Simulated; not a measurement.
# Bi4Cm4, r2SCAN: a self-consistent calculation at fixed positions

Program: an electronic-structure code (development build), plane waves with its own PAW datasets. The cell is strained, with displaced atoms. It was generated, and needn't be a real material.

## Input

Lengths are in Å, energies in eV and positions fractional. Keys for the starting density, mixing and convergence are left out.

```yaml
crystal:
  lattice:
    - [-6.262298, 0.008417, -0.00898]
    - [0.00898, 0.00747, 6.267777]
    - [3.127222, 6.25319, 3.145848]
  atoms:
    - { symbol: Bi, position: [0.034746, 0.980693, 0.985541] }
    - { symbol: Bi, position: [0.46914, 0.524517, 0.998175] }
    - { symbol: Bi, position: [0.738226, 0.731986, 0.511867] }
    - { symbol: Bi, position: [0.230489, 0.248598, 0.492231] }
    - { symbol: Cm, position: [0.683082, 0.249061, 0.475369] }
    - { symbol: Cm, position: [0.208683, 0.773186, 0.488591] }
    - { symbol: Cm, position: [0.007975, 0.468378, 0.99532] }
    - { symbol: Cm, position: [0.469905, 0.011109, 0.007026] }
kpoints:
  mp_grid: { grid: [3, 3, 3], shift: [0.5, 0.5, 0.0] }
magnetization:
  spin_polarized: false
scf:
  occupations: { method: gaussian, width: 0.018 }
  lower_state_search: standard
hamiltonian:
  pseudopotentials: { kind: paw }
  xc: r2scan
basis:
  ecutwfc: 500
```

## Result

- Free energy: -114424.9847 eV per cell, -14303.1231 eV per atom (its zero depends on the PAW datasets)
- Energy extrapolated to zero smearing: -114424.9841 eV per cell
- Valence electrons: 132
- k-points at the start of the run: 14
- Spin: not polarised

Electrons near each atom are the smooth valence density's integral over a sphere (radii in Å: Bi 1.40, Cm 1.40). The spheres may overlap, only waves up to 11 Å⁻¹ are summed, and the values aren't ionic charges.

| Atom | Electrons |
|---|---|
| Bi 1 | 13.18 |
| Bi 2 | 13.16 |
| Bi 3 | 13.14 |
| Bi 4 | 13.14 |
| Cm 5 | 15.50 |
| Cm 6 | 15.47 |
| Cm 7 | 15.51 |
| Cm 8 | 15.55 |

Long-wave Fourier components of the smooth valence density, as its integral over the cell times exp(-iG·r), in electrons:

| h k l | d, Å | Re | Im |
|---|---|---|---|
| 0 0 1 | 6.254 | 0.19 | -2.01 |
| 0 1 1 | 5.609 | -3.53 | -0.77 |
| 1 0 0 | 5.606 | -1.44 | -9.29 |
| 0 1 0 | 5.598 | 1.22 | -0.74 |
| 1 0 -1 | 5.594 | 2.00 | -10.2 |
| 1 -1 -1 | 4.436 | -1.64 | 5.28 |
| 1 1 0 | 4.424 | -0.83 | -0.75 |
| 1 -1 0 | 3.619 | -5.83 | -8.44 |
| 1 -1 -2 | 3.618 | -7.43 | -5.08 |
| 1 1 1 | 3.618 | -5.44 | -8.04 |
| 1 1 -1 | 3.605 | -7.17 | -5.01 |
| 0 1 2 | 3.475 | 4.69 | 0.02 |
| 1 0 1 | 3.475 | 1.06 | -3.87 |
| 0 1 -1 | 3.467 | 1.65 | -0.05 |

This state isn't known to be the ground state.
